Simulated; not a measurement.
# VSe2Na, revPBE0: a self-consistent calculation at fixed positions

Program: an electronic-structure code (development build), plane waves with its own PAW datasets. The cell is a known structure type with other elements put in, at an estimated volume. It was generated, and needn't be a real material.

## Input

Lengths are in Å, energies in eV and positions fractional. Keys for the starting density, mixing and convergence are left out.

```yaml
crystal:
  lattice:
    - [1.764307, 3.055868, 0.0]
    - [-1.764307, 3.055868, 0.0]
    - [0.0, -2.037242, 7.389071]
  atoms:
    - { symbol: V, position: [0.0, 0.0, 0.0] }
    - { symbol: Se, position: [0.61, 0.61, 0.83] }
    - { symbol: Na, position: [0.83, 0.83, 0.49] }
    - { symbol: Se, position: [0.4, 0.4, 0.2] }
kpoints:
  mp_grid: { grid: [4, 4, 1], shift: [0, 0, 0] }
magnetization:
  spin_polarized: false
scf:
  occupations: { method: cold, width: 0.0149 }
hamiltonian:
  pseudopotentials: { kind: paw }
  xc: revpbe0
basis:
  ecutwfc: 420
```

## Result

The hybrid ran on the mesh above. Its free energy and density were then corrected to a 6×6×3 mesh, by adding the change that a revPBE run showed between the two meshes.

- Free energy: -15351.7538 eV per cell, -3837.9385 eV per atom (its zero depends on the PAW datasets)
- Valence electrons: 54
- k-points at the start of the run: 7
- Spin: not polarised

Electrons near each atom are the smooth valence density's integral over a sphere (radii in Å: V 1.40, Se 1.40, Na 1.40). The spheres may overlap, only waves up to 11 Å⁻¹ are summed, and the values aren't ionic charges.

| Atom | Electrons |
|---|---|
| V 1 | 12.42 |
| Se 2 | 15.34 |
| Na 3 | 8.24 |
| Se 4 | 15.22 |

Long-wave Fourier components of the smooth valence density, as the integral over the cell of the density times exp(-iG·r), in electrons:

| h k l | d, Å | Re | Im |
|---|---|---|---|
| 0 0 1 | 7.389 | 15.4 | -1.65 |
| 0 0 2 | 3.695 | -0.15 | 4.08 |
| 0 1 0 | 3.027 | -5.80 | 6.43 |
| 1 1 -1 | 3.027 | -5.87 | -6.44 |
| 1 0 0 | 3.027 | -5.80 | 6.43 |
| 0 1 -1 | 2.946 | 10.1 | -5.26 |
| 1 0 -1 | 2.946 | 10.1 | -5.26 |
| 1 1 0 | 2.946 | 10.1 | 5.26 |
| 0 1 1 | 2.676 | -12.6 | -3.54 |
| 1 0 1 | 2.676 | -12.6 | -3.54 |
| 1 1 -2 | 2.676 | -12.7 | 3.54 |
| 0 1 -2 | 2.516 | 29.4 | 7.96 |
| 1 1 1 | 2.516 | 29.4 | -7.96 |
| 1 0 -2 | 2.516 | 29.4 | 7.96 |

This state isn't known to be the ground state.
